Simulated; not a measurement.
# Sn2LiRu, PBE: a self-consistent calculation at fixed positions

Program: an electronic-structure code (development build), plane waves with its own PAW datasets. The cell is a known structure type with other elements put in, then strained and with its atoms displaced. It was generated, and needn't be a real material.

## Input

Lengths are in Å, energies in eV and positions fractional. Keys for the starting density, mixing and convergence are left out.

```yaml
crystal:
  lattice:
    - [0.037297, 3.203602, 3.214712]
    - [3.226798, -0.040121, 3.29213]
    - [3.197656, 3.251879, -0.01098]
  atoms:
    - { symbol: Sn, position: [0.260717, 0.224247, 0.216655] }
    - { symbol: Sn, position: [0.680561, 0.783466, 0.723887] }
    - { symbol: Li, position: [0.006636, 0.018558, 0.990572] }
    - { symbol: Ru, position: [0.523899, 0.484681, 0.489632] }
kpoints:
  mp_grid: { grid: [5, 5, 5], shift: [0.0, 0.0, 0.0] }
magnetization:
  spin_polarized: false
scf:
  occupations: { method: fermi_dirac }
  lower_state_search: "off"
hamiltonian:
  pseudopotentials: { kind: paw }
  xc: pbe
basis:
  ecutwfc: 420
```

## Result

- Free energy: -18131.9257 eV per cell, -4532.9814 eV per atom (its zero depends on the PAW datasets)
- Energy extrapolated to zero smearing: -18131.8929 eV per cell
- Valence electrons: 47
- k-points at the start of the run: 63
- Spin: not polarised

Electrons near each atom are the smooth valence density's integral over a sphere (radii in Å: Sn 1.40, Li 1.40, Ru 1.40). The spheres may overlap, only waves up to 11 Å⁻¹ are summed, and the values aren't ionic charges.

| Atom | Electrons |
|---|---|
| Sn 1 | 12.42 |
| Sn 2 | 12.44 |
| Li 3 | 3.03 |
| Ru 4 | 15.28 |

Long-wave Fourier components of the smooth valence density, as its integral over the cell times exp(-iG·r), in electrons:

| h k l | d, Å | Re | Im |
|---|---|---|---|
| 0 1 0 | 3.789 | -5.91 | -1.48 |
| 0 0 1 | 3.744 | -9.00 | -0.54 |
| 1 1 1 | 3.728 | -8.66 | -0.04 |
| 1 0 0 | 3.671 | -13.9 | 0.78 |
| 1 1 0 | 3.257 | -4.84 | -3.68 |
| 1 0 1 | 3.247 | -3.48 | -7.04 |
| 0 1 1 | 3.193 | -4.53 | -1.19 |
| 0 1 -1 | 2.332 | 21.0 | -2.65 |
| 1 2 1 | 2.304 | 20.3 | 4.31 |
| 1 1 2 | 2.280 | 19.1 | 6.70 |
| 1 -1 0 | 2.273 | 19.2 | 0.71 |
| 2 1 1 | 2.269 | 18.5 | 4.73 |
| 1 0 -1 | 2.257 | 20.0 | -1.65 |
| 1 2 0 | 1.986 | -5.45 | -0.78 |

This state isn't known to be the ground state.
